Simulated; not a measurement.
# BiYb3, r2SCAN0: a self-consistent calculation at fixed positions

Program: an electronic-structure code (development build), plane waves with its own PAW datasets. The cell is a known structure type with other elements put in, at an estimated volume. It was generated, and needn't be a real material.

## Input

Lengths are in Å, energies in eV and positions fractional. Keys for the starting density, mixing and convergence are left out.

```yaml
crystal:
  lattice:
    - [4.656441, 0.0, 0.0]
    - [0.0, 4.656441, 0.0]
    - [0.0, 0.0, 4.656441]
  atoms:
    - { symbol: Bi, position: [0.0, 0.0, 0.0] }
    - { symbol: Yb, position: [0.0, 0.5, 0.5] }
    - { symbol: Yb, position: [0.5, 0.0, 0.5] }
    - { symbol: Yb, position: [0.5, 0.5, 0.0] }
kpoints:
  mp_grid: { grid: [2, 2, 2], shift: [0, 0, 0] }
magnetization:
  spin_polarized: false
scf:
  occupations: { method: fermi_dirac, width: 0.0242 }
hamiltonian:
  pseudopotentials: { kind: paw }
  xc: r2scan0
basis:
  ecutwfc: 500
```

## Result

The hybrid ran on the mesh above. Its free energy and density were then corrected to a 4×4×4 mesh, by adding the change that an r2SCAN run showed between the two meshes.

- Free energy: -53811.5382 eV per cell, -13452.8846 eV per atom (its zero depends on the PAW datasets)
- Valence electrons: 87
- k-points at the start of the run: 4
- Spin: not polarised

Electrons near each atom are the smooth valence density's integral over a sphere (radii in Å: Bi 1.40, Yb 1.40). The spheres may overlap, only waves up to 11 Å⁻¹ are summed, and the values aren't ionic charges.

| Atom | Electrons |
|---|---|
| Bi 1 | 13.11 |
| Yb 2 | 22.24 |
| Yb 3 | 22.24 |
| Yb 4 | 22.24 |

Long-wave Fourier components of the smooth valence density, as its integral over the cell times exp(-iG·r), in electrons:

| h k l | d, Å | Re | Im |
|---|---|---|---|
| 0 0 1 | 4.656 | -8.85 | 0.00 |
| 0 1 0 | 4.656 | -8.85 | 0.00 |
| 1 0 0 | 4.656 | -8.85 | 0.00 |
| 0 1 1 | 3.293 | -8.50 | 0.00 |
| 0 1 -1 | 3.293 | -8.50 | 0.00 |
| 1 0 1 | 3.293 | -8.50 | 0.00 |
| 1 0 -1 | 3.293 | -8.50 | 0.00 |
| 1 1 0 | 3.293 | -8.50 | 0.00 |
| 1 -1 0 | 3.293 | -8.50 | 0.00 |
| 1 1 1 | 2.688 | 53.1 | 0.00 |
| 1 1 -1 | 2.688 | 53.1 | 0.00 |
| 1 -1 1 | 2.688 | 53.1 | 0.00 |
| 1 -1 -1 | 2.688 | 53.1 | 0.00 |
| 0 0 2 | 2.328 | 47.3 | 0.00 |

This state isn't known to be the ground state.
